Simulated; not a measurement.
# V2Y2O8, PBE: a self-consistent calculation at fixed positions

Program: an electronic-structure code (development build), plane waves with its own PAW datasets. The cell matches entry 1527821 of the Crystallography Open Database, at 1.027 times its volume per atom.

## Input

Lengths are in Å, energies in eV and positions fractional. Keys for the starting density, mixing and convergence are left out.

```yaml
crystal:
  lattice:
    - [-3.581595, 3.581595, 3.162901]
    - [3.581595, -3.581595, 3.162901]
    - [3.581595, 3.581595, -3.162901]
  atoms:
    - { symbol: V, position: [0.5, 0.5, 0.0] }
    - { symbol: V, position: [0.25, 0.75, 0.5] }
    - { symbol: "Y", position: [0.0, 0.0, 0.0] }
    - { symbol: "Y", position: [0.75, 0.25, 0.5] }
    - { symbol: O, position: [0.54, 0.35, 0.19] }
    - { symbol: O, position: [0.1, 0.41, 0.31] }
    - { symbol: O, position: [0.16, 0.35, 0.81] }
    - { symbol: O, position: [0.1, 0.79, 0.69] }
    - { symbol: O, position: [0.21, 0.9, 0.31] }
    - { symbol: O, position: [0.65, 0.46, 0.81] }
    - { symbol: O, position: [0.59, 0.9, 0.69] }
    - { symbol: O, position: [0.65, 0.84, 0.19] }
kpoints:
  mp_grid: { grid: [4, 4, 4], shift: [0.0, 0.0, 0.0] }
magnetization:
  spin_polarized: false
scf:
  occupations: { method: fermi_dirac }
  lower_state_search: "off"
hamiltonian:
  pseudopotentials: { kind: paw }
  xc: pbe
basis:
  ecutwfc: 420
```

## Result

- Free energy: -18077.2918 eV per cell, -1506.4410 eV per atom (its zero depends on the PAW datasets)
- Energy extrapolated to zero smearing: -18077.2918 eV per cell
- Valence electrons: 96
- k-points at the start of the run: 13
- Spin: not polarised

Electrons near each atom are the smooth valence density's integral over a sphere (radii in Å: V 1.40, Y 1.40, O 0.95). The spheres may overlap, only waves up to 11 Å⁻¹ are summed, and the values aren't ionic charges.

| Atom | Electrons |
|---|---|
| V 1 | 15.65 |
| V 2 | 15.65 |
| Y 3 | 8.80 |
| Y 4 | 8.80 |
| O 5 | 5.78 |
| O 6 | 5.78 |
| O 7 | 5.78 |
| O 8 | 5.78 |
| O 9 | 5.78 |
| O 10 | 5.78 |
| O 11 | 5.78 |
| O 12 | 5.78 |

Long-wave Fourier components of the smooth valence density, as its integral over the cell times exp(-iG·r), in electrons:

| h k l | d, Å | Re | Im |
|---|---|---|---|
| 0 1 0 | 4.742 | -5.96 | 5.96 |
| 0 1 -1 | 4.742 | -5.96 | -5.96 |
| 1 0 0 | 4.742 | -5.96 | -5.96 |
| 1 0 -1 | 4.742 | -5.96 | 5.96 |
| 1 -1 1 | 3.582 | 35.9 | 0.00 |
| 1 -1 -1 | 3.582 | 35.9 | 0.00 |
| 0 1 1 | 2.858 | -8.84 | -8.84 |
| 0 1 -2 | 2.858 | -8.84 | 8.84 |
| 1 0 1 | 2.858 | -8.84 | 8.84 |
| 1 0 -2 | 2.858 | -8.84 | -8.84 |
| 1 -2 0 | 2.858 | -8.84 | 8.84 |
| 1 -2 1 | 2.858 | -8.84 | -8.84 |
| 2 -1 0 | 2.858 | -8.84 | 8.84 |
| 2 -1 -1 | 2.858 | -8.84 | -8.84 |

This state isn't known to be the ground state.
